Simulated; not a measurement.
# Nb5Ni4P4, r2SCAN: a self-consistent calculation at fixed positions

Program: an electronic-structure code (development build), plane waves with its own PAW datasets. The cell matches entry 1519037 of the Crystallography Open Database, at 0.995 times its volume per atom.

## Input

Lengths are in Å, energies in eV and positions fractional. Keys for the starting density, mixing and convergence are left out.

```yaml
crystal:
  lattice:
    - [0.0, 0.0, 3.517876]
    - [4.95615, -4.95615, 1.758938]
    - [4.95615, 4.95615, -1.758938]
  atoms:
    - { symbol: Nb, position: [0.5, 0.0, 0.0] }
    - { symbol: Nb, position: [0.1303, 0.065, 0.3256] }
    - { symbol: Nb, position: [0.1953, 0.6744, 0.065] }
    - { symbol: Nb, position: [0.8697, 0.935, 0.6744] }
    - { symbol: Nb, position: [0.8047, 0.3256, 0.935] }
    - { symbol: Ni, position: [0.391, 0.6943, 0.4763] }
    - { symbol: Ni, position: [0.0853, 0.5237, 0.6943] }
    - { symbol: Ni, position: [0.609, 0.3057, 0.5237] }
    - { symbol: Ni, position: [0.9147, 0.4763, 0.3057] }
    - { symbol: P, position: [0.2409, 0.2011, 0.6829] }
    - { symbol: P, position: [0.442, 0.3171, 0.2011] }
    - { symbol: P, position: [0.7591, 0.7989, 0.3171] }
    - { symbol: P, position: [0.558, 0.6829, 0.7989] }
kpoints:
  mp_grid: { grid: [5, 3, 3], shift: [0.5, 0.0, 0.0] }
magnetization:
  spin_polarized: false
scf:
  occupations: { method: fermi_dirac, width: 0.0432 }
  lower_state_search: "off"
hamiltonian:
  pseudopotentials: { kind: paw }
  xc: r2scan
basis:
  ecutwfc: 500
```

## Result

- Free energy: -49247.9870 eV per cell, -3788.3067 eV per atom (its zero depends on the PAW datasets)
- Energy extrapolated to zero smearing: -49247.9666 eV per cell
- Valence electrons: 157
- k-points at the start of the run: 23
- Spin: not polarised

Electrons near each atom are the smooth valence density's integral over a sphere (radii in Å: Nb 1.40, Ni 1.38, P 1.39). The spheres may overlap, only waves up to 11 Å⁻¹ are summed, and the values aren't ionic charges.

| Atom | Electrons |
|---|---|
| Nb 1 | 11.62 |
| Nb 2 | 11.46 |
| Nb 3 | 11.46 |
| Nb 4 | 11.46 |
| Nb 5 | 11.46 |
| Ni 6 | 18.31 |
| Ni 7 | 18.31 |
| Ni 8 | 18.31 |
| Ni 9 | 18.31 |
| P 10 | 5.38 |
| P 11 | 5.38 |
| P 12 | 5.38 |
| P 13 | 5.38 |

Long-wave Fourier components of the smooth valence density, as its integral over the cell times exp(-iG·r), in electrons:

| h k l | d, Å | Re | Im |
|---|---|---|---|
| 0 0 1 | 7.009 | -24.3 | 0.00 |
| 0 1 0 | 7.009 | -24.3 | 0.00 |
| 0 1 1 | 4.956 | 13.4 | 0.00 |
| 0 1 -1 | 4.956 | 13.4 | 0.00 |
| 0 0 2 | 3.505 | 8.26 | 0.00 |
| 0 2 0 | 3.505 | 8.26 | 0.00 |
| 1 0 0 | 3.315 | 6.50 | 0.00 |
| 1 0 -1 | 3.315 | 6.50 | 0.00 |
| 1 1 0 | 3.315 | 6.50 | 0.00 |
| 1 1 -1 | 3.315 | 6.50 | 0.00 |
| 0 1 2 | 3.135 | 11.5 | 0.00 |
| 0 1 -2 | 3.135 | 3.71 | 0.00 |
| 0 2 1 | 3.135 | 3.71 | 0.00 |
| 0 2 -1 | 3.135 | 11.5 | 0.00 |

This state isn't known to be the ground state.
